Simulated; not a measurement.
# Co4Mg3, r2SCAN: a self-consistent calculation at fixed positions

Program: an electronic-structure code (development build), plane waves with its own PAW datasets. The cell is a crystal's, with a point defect. It was generated, and needn't be a real material.

## Input

Lengths are in Å, energies in eV and positions fractional. Keys for the starting density, mixing and convergence are left out.

```yaml
crystal:
  lattice:
    - [6.021891, -0.0664, -0.094]
    - [-0.0664, 6.103733, 0.095899]
    - [-0.047, 0.047949, 3.074518]
  atoms:
    - { symbol: Co, position: [0.244653, 0.252159, 0.467508] }
    - { symbol: Co, position: [0.253976, 0.744062, 0.486112] }
    - { symbol: Co, position: [0.744622, 0.255703, 0.503818] }
    - { symbol: Co, position: [0.750179, 0.748897, 0.492306] }
    - { symbol: Mg, position: [0.004494, 0.986564, 0.99536] }
    - { symbol: Mg, position: [0.009921, 0.508052, 0.010047] }
    - { symbol: Mg, position: [0.493277, 0.993087, 0.005504] }
kpoints:
  mp_grid: { grid: [3, 3, 6], shift: [0.0, 0.0, 0.5] }
magnetization:
  spin_polarized: false
scf:
  occupations: { method: methfessel_paxton, width: 0.0276 }
  lower_state_search: "off"
hamiltonian:
  pseudopotentials: { kind: paw }
  xc: r2scan
basis:
  ecutwfc: 500
```

## Result

- Free energy: -26298.1740 eV per cell, -3756.8820 eV per atom (its zero depends on the PAW datasets)
- Energy extrapolated to zero smearing: -26298.1746 eV per cell
- Valence electrons: 98
- k-points at the start of the run: 27
- Spin: not polarised

Electrons near each atom are the smooth valence density's integral over a sphere (radii in Å: Co 1.39, Mg 1.40). The spheres may overlap, only waves up to 11 Å⁻¹ are summed, and the values aren't ionic charges.

| Atom | Electrons |
|---|---|
| Co 1 | 16.34 |
| Co 2 | 16.42 |
| Co 3 | 16.28 |
| Co 4 | 16.36 |
| Mg 5 | 9.32 |
| Mg 6 | 9.31 |
| Mg 7 | 9.28 |

Long-wave Fourier components of the smooth valence density, as its integral over the cell times exp(-iG·r), in electrons:

| h k l | d, Å | Re | Im |
|---|---|---|---|
| 0 1 0 | 6.101 | 7.50 | 1.62 |
| 1 0 0 | 6.019 | 8.59 | -1.20 |
| 1 -1 0 | 4.331 | -8.20 | -0.36 |
| 1 1 0 | 4.240 | -8.07 | 0.47 |
| 0 0 1 | 3.072 | -29.1 | -4.54 |
| 0 2 0 | 3.050 | -29.3 | 1.25 |
| 2 0 0 | 3.009 | -29.0 | -1.74 |
| 0 1 1 | 2.779 | 7.35 | 1.47 |
| 1 0 -1 | 2.771 | 10.2 | -1.11 |
| 1 -2 0 | 2.744 | 8.09 | -0.79 |
| 2 -1 0 | 2.722 | 9.95 | -0.12 |
| 0 1 -1 | 2.711 | 8.23 | 0.56 |
| 1 0 1 | 2.703 | 3.69 | -1.24 |
| 1 2 0 | 2.698 | 5.54 | -1.04 |

This state isn't known to be the ground state.
